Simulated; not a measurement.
# Ti2Sr6O2, r2SCAN +U: a self-consistent calculation at fixed positions

Program: an electronic-structure code (development build), plane waves with its own PAW datasets. The cell is a known structure type with other elements put in, at an estimated volume. It was generated, and needn't be a real material.

## Input

Lengths are in Å, energies in eV and positions fractional. Keys for the starting density, mixing and convergence are left out.

```yaml
crystal:
  lattice:
    - [4.945108, 0.0, 0.0]
    - [0.0, 9.890216, 0.0]
    - [0.0, 0.0, 4.945108]
  atoms:
    - { symbol: Ti, position: [0.5, 0.25, 0.5], spin: 1.0 }
    - { symbol: Ti, position: [0.5, 0.75, 0.5], spin: -1.0 }
    - { symbol: Sr, position: [0.5, 0.0, 0.0] }
    - { symbol: Sr, position: [0.5, 0.5, 0.0] }
    - { symbol: Sr, position: [0.0, 0.25, 0.0] }
    - { symbol: Sr, position: [0.0, 0.75, 0.0] }
    - { symbol: Sr, position: [0.0, 0.0, 0.5] }
    - { symbol: Sr, position: [0.0, 0.5, 0.5] }
    - { symbol: O, position: [0.0, 0.0, 0.0] }
    - { symbol: O, position: [0.0, 0.5, 0.0] }
kpoints:
  mp_grid: { grid: [4, 2, 4], shift: [0.0, 0.5, 0.0] }
magnetization:
  spin_polarized: true
scf:
  occupations: { method: fermi_dirac }
hamiltonian:
  pseudopotentials: { kind: paw }
  xc: r2scan
  hubbard:
    projectors: all-electron-ortho-atomic
    sites: [{ species: Ti, l: d, u_eff: 6.56 }]
basis:
  ecutwfc: 500
```

## Result

- Free energy: -27474.7138 eV per cell, -2747.4714 eV per atom (its zero depends on the PAW datasets)
- Energy extrapolated to zero smearing: -27474.6512 eV per cell
- Valence electrons: 96
- k-points at the start of the run: 6
- Spin: collinear
- Total spin moment of the cell: about 0.0 μB

Electrons near each atom are the smooth valence density's integral over a sphere (radii in Å: Ti 1.40, Sr 1.40, O 0.95). The spheres may overlap, only waves up to 11 Å⁻¹ are summed, and the values aren't ionic charges. The spin moments are the program's own, from other spheres that don't overlap.

| Atom | Electrons | Spin moment, μB |
|---|---|---|
| Ti 1 | 10.76 | 2.68 |
| Ti 2 | 10.76 | -2.68 |
| Sr 3 | 8.18 | 0.00 |
| Sr 4 | 8.18 | 0.00 |
| Sr 5 | 8.18 | 0.05 |
| Sr 6 | 8.18 | -0.05 |
| Sr 7 | 8.18 | 0.00 |
| Sr 8 | 8.18 | 0.00 |
| O 9 | 5.74 | 0.00 |
| O 10 | 5.74 | 0.00 |

Long-wave Fourier components of the smooth valence density, as its integral over the cell times exp(-iG·r), in electrons:

| h k l | d, Å | Re | Im |
|---|---|---|---|
| 0 0 1 | 4.945 | 5.62 | 0.00 |
| 0 2 0 | 4.945 | 5.56 | 0.00 |
| 1 0 0 | 4.945 | 5.62 | 0.00 |
| 0 2 1 | 3.497 | 15.5 | 0.00 |
| 0 2 -1 | 3.497 | 15.5 | 0.00 |
| 1 0 1 | 3.497 | 15.5 | 0.00 |
| 1 0 -1 | 3.497 | 15.5 | 0.00 |
| 1 2 0 | 3.497 | 15.5 | 0.00 |
| 1 -2 0 | 3.497 | 15.5 | 0.00 |
| 1 2 1 | 2.855 | -31.2 | 0.00 |
| 1 2 -1 | 2.855 | -31.2 | 0.00 |
| 1 -2 1 | 2.855 | -31.2 | 0.00 |
| 1 -2 -1 | 2.855 | -31.2 | 0.00 |
| 0 0 2 | 2.473 | 41.9 | 0.00 |

This state isn't known to be the ground state.
